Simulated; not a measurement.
# Bi2Cd2Br2Se4, BLYP: a self-consistent calculation at fixed positions

Program: an electronic-structure code (development build), plane waves with its own PAW datasets. The cell is a known structure type with other elements put in, then strained and with its atoms displaced. It was generated, and needn't be a real material.

## Input

Lengths are in Å, energies in eV and positions fractional. Keys for the starting density, mixing and convergence are left out.

```yaml
crystal:
  lattice:
    - [0.014136, 4.117035, 0.036802]
    - [6.734524, -2.035656, -0.028537]
    - [0.20092, -0.087268, -9.887441]
  atoms:
    - { symbol: Bi, position: [0.295919, 0.574803, 0.306557] }
    - { symbol: Bi, position: [0.716413, 0.434953, 0.68938] }
    - { symbol: Cd, position: [0.001591, 0.996321, 0.496644] }
    - { symbol: Cd, position: [0.993812, 0.998265, 0.996836] }
    - { symbol: Br, position: [0.635356, 0.276073, 0.069213] }
    - { symbol: Br, position: [0.356139, 0.722493, 0.925461] }
    - { symbol: Se, position: [0.913097, 0.848909, 0.257016] }
    - { symbol: Se, position: [0.080746, 0.159917, 0.740917] }
    - { symbol: Se, position: [0.342142, 0.715469, 0.550273] }
    - { symbol: Se, position: [0.643846, 0.288978, 0.449962] }
kpoints:
  mp_grid: { grid: [5, 3, 2], shift: [0.5, 0.0, 0.0] }
magnetization:
  spin_polarized: false
scf:
  occupations: { method: fermi_dirac, width: 0.0919 }
  lower_state_search: "off"
hamiltonian:
  pseudopotentials: { kind: paw }
  xc: blyp
basis:
  ecutwfc: 420
```

## Result

- Free energy: -68905.7532 eV per cell, -6890.5753 eV per atom (its zero depends on the PAW datasets)
- Energy extrapolated to zero smearing: -68905.7532 eV per cell
- Valence electrons: 148
- k-points at the start of the run: 16
- Spin: not polarised

Electrons near each atom are the smooth valence density's integral over a sphere (radii in Å: Bi 1.40, Cd 1.40, Br 1.40, Se 1.40). The spheres may overlap, only waves up to 11 Å⁻¹ are summed, and the values aren't ionic charges.

| Atom | Electrons |
|---|---|
| Bi 1 | 12.73 |
| Bi 2 | 12.74 |
| Cd 3 | 18.72 |
| Cd 4 | 18.59 |
| Br 5 | 6.05 |
| Br 6 | 6.05 |
| Se 7 | 15.08 |
| Se 8 | 15.05 |
| Se 9 | 15.10 |
| Se 10 | 15.09 |

Long-wave Fourier components of the smooth valence density, as its integral over the cell times exp(-iG·r), in electrons:

| h k l | d, Å | Re | Im |
|---|---|---|---|
| 0 0 1 | 9.886 | -29.0 | 0.06 |
| 0 1 0 | 6.740 | 20.9 | 0.93 |
| 0 1 1 | 5.627 | 31.1 | -1.13 |
| 0 1 -1 | 5.513 | -8.13 | 0.47 |
| 0 0 2 | 4.943 | 18.3 | 0.78 |
| 0 1 2 | 4.028 | 25.0 | 1.57 |
| 1 0 0 | 3.945 | 27.9 | 0.28 |
| 0 1 -2 | 3.945 | 24.7 | -1.25 |
| 1 -1 0 | 3.929 | 27.9 | -0.07 |
| 1 -1 -1 | 3.681 | 12.5 | 2.87 |
| 1 0 -1 | 3.678 | 5.54 | -0.11 |
| 1 0 1 | 3.651 | 13.6 | 2.16 |
| 1 -1 1 | 3.622 | 9.04 | 0.64 |
| 0 2 0 | 3.370 | 3.65 | 1.31 |

This state isn't known to be the ground state.
